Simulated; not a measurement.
# AgSiNi3, PBE: a self-consistent calculation at fixed positions

Program: an electronic-structure code (development build), plane waves with its own PAW datasets. The cell is a known structure type with other elements put in, at an estimated volume. It was generated, and needn't be a real material.

## Input

Lengths are in Å, energies in eV and positions fractional. Keys for the starting density, mixing and convergence are left out.

```yaml
crystal:
  lattice:
    - [4.034943, 0.0, 0.0]
    - [0.0, 4.034943, 0.0]
    - [0.0, 0.0, 4.034943]
  atoms:
    - { symbol: Ag, position: [0.0, 0.0, 0.0] }
    - { symbol: Si, position: [0.5, 0.5, 0.5] }
    - { symbol: Ni, position: [0.0, 0.5, 0.5] }
    - { symbol: Ni, position: [0.5, 0.0, 0.5] }
    - { symbol: Ni, position: [0.5, 0.5, 0.0] }
kpoints:
  mp_grid: { grid: [5, 5, 5], shift: [0.5, 0.5, 0.5] }
magnetization:
  spin_polarized: false
scf:
  occupations: { method: fermi_dirac }
  lower_state_search: "off"
hamiltonian:
  pseudopotentials: { kind: paw }
  xc: pbe
basis:
  ecutwfc: 420
```

## Result

- Free energy: -25743.3769 eV per cell, -5148.6754 eV per atom (its zero depends on the PAW datasets)
- Energy extrapolated to zero smearing: -25743.3250 eV per cell
- Valence electrons: 77
- k-points at the start of the run: 10
- Spin: not polarised

Electrons near each atom are the smooth valence density's integral over a sphere (radii in Å: Ag 1.40, Si 1.40, Ni 1.38). The spheres may overlap, only waves up to 11 Å⁻¹ are summed, and the values aren't ionic charges.

| Atom | Electrons |
|---|---|
| Ag 1 | 17.95 |
| Si 2 | 5.81 |
| Ni 3 | 17.92 |
| Ni 4 | 17.92 |
| Ni 5 | 17.92 |

Long-wave Fourier components of the smooth valence density, as its integral over the cell times exp(-iG·r), in electrons:

| h k l | d, Å | Re | Im |
|---|---|---|---|
| 0 0 1 | 4.035 | -2.31 | 0.00 |
| 0 1 0 | 4.035 | -2.31 | 0.00 |
| 1 0 0 | 4.035 | -2.31 | 0.00 |
| 0 1 1 | 2.853 | -0.16 | 0.00 |
| 0 1 -1 | 2.853 | -0.16 | 0.00 |
| 1 0 1 | 2.853 | -0.16 | 0.00 |
| 1 0 -1 | 2.853 | -0.16 | 0.00 |
| 1 1 0 | 2.853 | -0.16 | 0.00 |
| 1 -1 0 | 2.853 | -0.16 | 0.00 |
| 1 1 1 | 2.330 | 44.9 | 0.00 |
| 1 1 -1 | 2.330 | 44.9 | 0.00 |
| 1 -1 1 | 2.330 | 44.9 | 0.00 |
| 1 -1 -1 | 2.330 | 44.9 | 0.00 |
| 0 0 2 | 2.018 | 40.2 | 0.00 |

This state isn't known to be the ground state.
